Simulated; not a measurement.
# NbPt2, PBE: a self-consistent calculation at fixed positions

Program: an electronic-structure code (development build), plane waves with its own PAW datasets. The cell is a crystal's, with a point defect. It was generated, and needn't be a real material.

## Input

Lengths are in Å, energies in eV and positions fractional. Keys for the starting density, mixing and convergence are left out.

```yaml
crystal:
  lattice:
    - [-0.089706, -0.019219, 4.163253]
    - [2.92423, -0.014495, -0.063596]
    - [1.485081, 4.178467, -2.133998]
  atoms:
    - { symbol: Nb, position: [0.355852, 0.739497, 0.658524] }
    - { symbol: Pt, position: [0.594227, 0.300306, 0.268811] }
    - { symbol: Pt, position: [0.948932, 0.840386, 0.9962] }
kpoints:
  mp_grid: { grid: [5, 6, 4], shift: [0.0, 0.0, 0.0] }
magnetization:
  spin_polarized: false
scf:
  occupations: { method: tetrahedron }
  lower_state_search: "off"
hamiltonian:
  pseudopotentials: { kind: paw }
  xc: pbe
basis:
  ecutwfc: 420
```

## Result

- Free energy: -29598.8991 eV per cell, -9866.2997 eV per atom (its zero depends on the PAW datasets)
- Valence electrons: 49
- k-points at the start of the run: 62
- Spin: not polarised

Electrons near each atom are the smooth valence density's integral over a sphere (radii in Å: Nb 1.40, Pt 1.40). The spheres may overlap, only waves up to 11 Å⁻¹ are summed, and the values aren't ionic charges.

| Atom | Electrons |
|---|---|
| Nb 1 | 11.52 |
| Pt 2 | 17.13 |
| Pt 3 | 17.21 |

Long-wave Fourier components of the smooth valence density, as the integral over the cell of the density times exp(-iG·r), in electrons:

| h k l | d, Å | Re | Im |
|---|---|---|---|
| 0 0 1 | 4.176 | 7.17 | -5.68 |
| 1 0 -1 | 3.739 | 3.73 | 0.18 |
| 1 0 0 | 3.709 | -3.62 | 4.72 |
| 0 1 0 | 2.767 | 1.86 | 5.02 |
| 0 1 1 | 2.749 | -8.77 | 9.10 |
| 1 -1 -1 | 2.442 | 20.1 | -5.58 |
| 1 1 0 | 2.344 | 12.3 | 10.2 |
| 1 0 -2 | 2.324 | 19.9 | -1.80 |
| 1 0 1 | 2.303 | 17.3 | 8.28 |
| 1 -1 0 | 2.110 | 0.52 | -8.34 |
| 1 -1 -2 | 2.105 | 4.23 | -1.59 |
| 0 0 2 | 2.088 | -1.48 | -1.66 |
| 2 0 -1 | 2.080 | 15.2 | 5.92 |
| 1 1 -1 | 2.056 | -6.49 | 9.69 |

This state isn't known to be the ground state.
